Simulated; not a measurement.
# Au6Ho2, r2SCAN: a self-consistent calculation at fixed positions

Program: an electronic-structure code (development build), plane waves with its own PAW datasets. The cell is a known structure type with other elements put in, then strained and with its atoms displaced. It was generated, and needn't be a real material.

## Input

Lengths are in Å, energies in eV and positions fractional. Keys for the starting density, mixing and convergence are left out.

```yaml
crystal:
  lattice:
    - [6.282489, 0.158231, 0.055931]
    - [0.132988, 5.105179, 0.076398]
    - [0.045728, 0.074317, 5.073444]
  atoms:
    - { symbol: Au, position: [0.019171, 0.552843, 0.248284] }
    - { symbol: Au, position: [0.513904, 0.979343, 0.576588] }
    - { symbol: Au, position: [0.263743, 0.069932, 0.206911] }
    - { symbol: Au, position: [0.742639, 0.092841, 0.134139] }
    - { symbol: Au, position: [0.708785, 0.507638, 0.808791] }
    - { symbol: Au, position: [0.300995, 0.474082, 0.809084] }
    - { symbol: Ho, position: [0.910726, 0.049125, 0.68728], spin: 4.0 }
    - { symbol: Ho, position: [0.435811, 0.50701, 0.349537], spin: -4.0 }
kpoints:
  mp_grid: { grid: [3, 4, 4], shift: [0.5, 0.5, 0.5] }
magnetization:
  spin_polarized: true
scf:
  occupations: { method: fermi_dirac }
hamiltonian:
  pseudopotentials: { kind: paw }
  xc: r2scan
basis:
  ecutwfc: 500
```

## Result

- Free energy: -101646.5550 eV per cell, -12705.8194 eV per atom (its zero depends on the PAW datasets)
- Energy extrapolated to zero smearing: -101646.4800 eV per cell
- Valence electrons: 156
- k-points at the start of the run: 24
- Spin: collinear
- Total spin moment of the cell: about -0.1 μB

Electrons near each atom are the smooth valence density's integral over a sphere (radii in Å: Au 1.40, Ho 1.40). The spheres may overlap, only waves up to 11 Å⁻¹ are summed, and the values aren't ionic charges. The spin moments are the program's own, from other spheres that don't overlap.

| Atom | Electrons | Spin moment, μB |
|---|---|---|
| Au 1 | 17.86 | 0.00 |
| Au 2 | 18.16 | 0.00 |
| Au 3 | 18.04 | 0.00 |
| Au 4 | 18.07 | 0.00 |
| Au 5 | 18.07 | 0.00 |
| Au 6 | 18.07 | -0.01 |
| Ho 7 | 19.01 | 3.77 |
| Ho 8 | 19.17 | -3.91 |

Long-wave Fourier components of the smooth valence density, as its integral over the cell times exp(-iG·r), in electrons:

| h k l | d, Å | Re | Im |
|---|---|---|---|
| 1 0 0 | 6.276 | -13.3 | 2.36 |
| 0 1 0 | 5.099 | -4.04 | -14.7 |
| 0 0 1 | 5.071 | -4.52 | -4.16 |
| 1 1 0 | 4.059 | 8.35 | 15.4 |
| 1 0 1 | 3.977 | -6.05 | 2.41 |
| 1 0 -1 | 3.912 | 30.7 | 7.61 |
| 1 -1 0 | 3.862 | 3.91 | 16.0 |
| 0 1 1 | 3.649 | -8.93 | -8.18 |
| 0 1 -1 | 3.545 | -6.18 | -6.30 |
| 1 1 1 | 3.223 | 6.22 | 13.5 |
| 2 0 0 | 3.138 | -5.12 | 19.7 |
| 1 1 -1 | 3.118 | -1.76 | -12.0 |
| 1 -1 -1 | 3.090 | 10.8 | -20.9 |
| 1 -1 1 | 3.056 | -12.1 | 7.62 |

This state isn't known to be the ground state. An open f shell has many self-consistent states, and a run often ends in a higher one.
